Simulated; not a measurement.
# Pb2Sb2N4Cl2, PBE0: a self-consistent calculation at fixed positions

Program: an electronic-structure code (development build), plane waves with its own PAW datasets. The cell is a known structure type with other elements put in, at an estimated volume. It was generated, and needn't be a real material.

## Input

Lengths are in Å, energies in eV and positions fractional. Keys for the starting density, mixing and convergence are left out.

```yaml
crystal:
  lattice:
    - [5.631692, 0.0, 0.0]
    - [2.815846, -6.153852, 0.0]
    - [0.0, 0.0, -5.475898]
  atoms:
    - { symbol: Pb, position: [0.3812, 0.2376, 0.75] }
    - { symbol: Pb, position: [0.6188, 0.7624, 0.25] }
    - { symbol: Sb, position: [0.0795, 0.841, 0.75] }
    - { symbol: Sb, position: [0.9205, 0.159, 0.25] }
    - { symbol: "N", position: [0.2183, 0.0, 0.0] }
    - { symbol: "N", position: [0.7817, 0.0, 0.5] }
    - { symbol: "N", position: [0.7817, 0.0, 0.0] }
    - { symbol: "N", position: [0.2183, 0.0, 0.5] }
    - { symbol: Cl, position: [0.7458, 0.5084, 0.75] }
    - { symbol: Cl, position: [0.2542, 0.4916, 0.25] }
kpoints:
  mp_grid: { grid: [2, 2, 2], shift: [0, 0, 0] }
magnetization:
  spin_polarized: false
scf:
  occupations: { method: cold, width: 0.1951 }
hamiltonian:
  pseudopotentials: { kind: paw }
  xc: pbe0
basis:
  ecutwfc: 420
```

## Result

The hybrid ran on the mesh above. Its free energy and density were then corrected to a 4×3×4 mesh, by adding the change that a PBE run showed between the two meshes.

- Free energy: -40480.0668 eV per cell, -4048.0067 eV per atom (its zero depends on the PAW datasets)
- Valence electrons: 92
- k-points at the start of the run: 6
- Spin: not polarised

Electrons near each atom are the smooth valence density's integral over a sphere (radii in Å: Pb 1.40, Sb 1.40, N 1.02, Cl 1.28). The spheres may overlap, only waves up to 11 Å⁻¹ are summed, and the values aren't ionic charges.

| Atom | Electrons |
|---|---|
| Pb 1 | 11.76 |
| Pb 2 | 11.76 |
| Sb 3 | 13.39 |
| Sb 4 | 13.39 |
| N 5 | 4.78 |
| N 6 | 4.78 |
| N 7 | 4.78 |
| N 8 | 4.78 |
| Cl 9 | 6.19 |
| Cl 10 | 6.19 |

Long-wave Fourier components of the smooth valence density, as its integral over the cell times exp(-iG·r), in electrons:

| h k l | d, Å | Re | Im |
|---|---|---|---|
| 0 1 0 | 6.154 | 22.0 | 0.00 |
| 1 0 0 | 5.121 | 8.34 | 0.00 |
| 1 1 0 | 5.121 | 8.34 | 0.00 |
| 0 1 1 | 4.091 | 0.43 | 0.00 |
| 0 1 -1 | 4.091 | -0.43 | 0.00 |
| 1 0 1 | 3.740 | 13.0 | 0.00 |
| 1 0 -1 | 3.740 | -13.0 | 0.00 |
| 1 1 1 | 3.740 | -13.0 | 0.00 |
| 1 1 -1 | 3.740 | 13.0 | 0.00 |
| 1 2 0 | 3.316 | 14.9 | 0.00 |
| 1 -1 0 | 3.316 | 14.9 | 0.00 |
| 0 2 0 | 3.077 | -1.32 | 0.00 |
| 1 2 1 | 2.837 | -34.2 | 0.00 |
| 1 2 -1 | 2.837 | 34.2 | 0.00 |

This state isn't known to be the ground state.
